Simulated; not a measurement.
# TeIBi, Hartree-Fock: a self-consistent calculation at fixed positions

Program: an electronic-structure code (development build), plane waves with its own PAW datasets. The cell is strained, with displaced atoms. It was generated, and needn't be a real material.

## Input

Lengths are in Å, energies in eV and positions fractional. Keys for the starting density, mixing and convergence are left out.

```yaml
crystal:
  lattice:
    - [4.300401, -0.036727, 0.0081]
    - [-2.182007, 3.967322, -0.161903]
    - [0.012738, -0.286662, 6.810063]
  atoms:
    - { symbol: Te, position: [0.730146, 0.36085, 0.429326] }
    - { symbol: I, position: [0.365434, 0.660609, 0.71042] }
    - { symbol: Bi, position: [0.036981, 0.02735, 0.026938] }
kpoints:
  mp_grid: { grid: [3, 3, 2], shift: [0, 0, 0] }
magnetization:
  spin_polarized: false
scf:
  occupations: { method: gaussian, width: 0.0981 }
hamiltonian:
  pseudopotentials: { kind: paw }
  xc: hf
basis:
  ecutwfc: 420
```

## Result

The hybrid ran on the mesh above. Its free energy and density were then corrected to a 5×5×3 mesh, by adding the change that a PBE run showed between the two meshes.

- Free energy: -26625.3496 eV per cell, -8875.1165 eV per atom (its zero depends on the PAW datasets)
- Valence electrons: 48
- k-points at the start of the run: 10
- Spin: not polarised

Electrons near each atom are the smooth valence density's integral over a sphere (radii in Å: Te 1.40, I 1.40, Bi 1.40). The spheres may overlap, only waves up to 11 Å⁻¹ are summed, and the values aren't ionic charges.

| Atom | Electrons |
|---|---|
| Te 1 | 13.90 |
| I 2 | 15.05 |
| Bi 3 | 12.49 |

Long-wave Fourier components of the smooth valence density, as its integral over the cell times exp(-iG·r), in electrons:

| h k l | d, Å | Re | Im |
|---|---|---|---|
| 0 0 1 | 6.793 | -3.89 | 6.27 |
| 0 1 0 | 3.938 | -3.95 | -0.07 |
| 1 -1 0 | 3.800 | -1.32 | 2.78 |
| 1 0 0 | 3.748 | -0.15 | -0.05 |
| 0 1 -1 | 3.535 | 29.7 | 7.87 |
| 0 0 2 | 3.397 | 4.94 | -0.08 |
| 1 -1 1 | 3.378 | 2.06 | 2.20 |
| 1 0 -1 | 3.334 | -0.89 | -1.15 |
| 0 1 1 | 3.292 | 3.03 | -0.97 |
| 1 -1 -1 | 3.259 | 28.4 | 4.96 |
| 1 0 1 | 3.232 | 22.4 | -16.6 |
| 0 1 -2 | 2.683 | -0.49 | -7.73 |
| 1 -1 2 | 2.587 | 13.3 | -16.9 |
| 1 0 -2 | 2.564 | 20.1 | 9.33 |

This state isn't known to be the ground state.
